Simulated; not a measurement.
# EuSb, PBE: a self-consistent calculation at fixed positions

Program: an electronic-structure code (development build), plane waves with its own PAW datasets. The cell is a known structure type with other elements put in, then strained and with its atoms displaced. It was generated, and needn't be a real material.

## Input

Lengths are in Å, energies in eV and positions fractional. Keys for the starting density, mixing and convergence are left out.

```yaml
crystal:
  lattice:
    - [0.073934, 3.168827, 3.187895]
    - [3.237008, 0.049304, 3.212524]
    - [3.212831, 3.169279, 0.073482]
  atoms:
    - { symbol: Eu, position: [0.969649, 0.994514, 0.007833] }
    - { symbol: Sb, position: [0.491534, 0.518586, 0.4993] }
kpoints:
  mp_grid: { grid: [5, 5, 5], shift: [0.0, 0.5, 0.0] }
magnetization:
  spin_polarized: false
scf:
  occupations: { method: fermi_dirac }
  lower_state_search: "off"
hamiltonian:
  pseudopotentials: { kind: paw }
  xc: pbe
basis:
  ecutwfc: 420
```

## Result

- Free energy: -15246.4001 eV per cell, -7623.2001 eV per atom (its zero depends on the PAW datasets)
- Energy extrapolated to zero smearing: -15245.9661 eV per cell
- Valence electrons: 32
- k-points at the start of the run: 63
- Spin: not polarised

Electrons near each atom are the smooth valence density's integral over a sphere (radii in Å: Eu 1.40, Sb 1.40). The spheres may overlap, only waves up to 11 Å⁻¹ are summed, and the values aren't ionic charges.

| Atom | Electrons |
|---|---|
| Eu 1 | 14.71 |
| Sb 2 | 13.25 |

Long-wave Fourier components of the smooth valence density, as its integral over the cell times exp(-iG·r), in electrons:

| h k l | d, Å | Re | Im |
|---|---|---|---|
| 1 1 1 | 3.730 | 0.69 | 2.63 |
| 0 1 0 | 3.653 | 0.90 | 1.60 |
| 0 0 1 | 3.617 | 0.82 | -0.59 |
| 1 0 0 | 3.617 | 0.64 | 1.57 |
| 0 1 1 | 3.187 | 19.4 | -1.20 |
| 1 1 0 | 3.162 | 19.0 | 1.63 |
| 1 0 1 | 3.144 | 19.1 | 1.93 |
| 1 2 1 | 2.280 | 13.7 | 0.32 |
| 1 1 2 | 2.255 | 13.7 | 0.53 |
| 2 1 1 | 2.247 | 13.2 | 2.48 |
| 1 -1 0 | 2.221 | 13.3 | 2.19 |
| 0 1 -1 | 2.213 | 13.3 | -0.21 |
| 1 0 -1 | 2.211 | 13.2 | 1.95 |
| 1 2 2 | 1.945 | 0.10 | 1.89 |

This state isn't known to be the ground state.
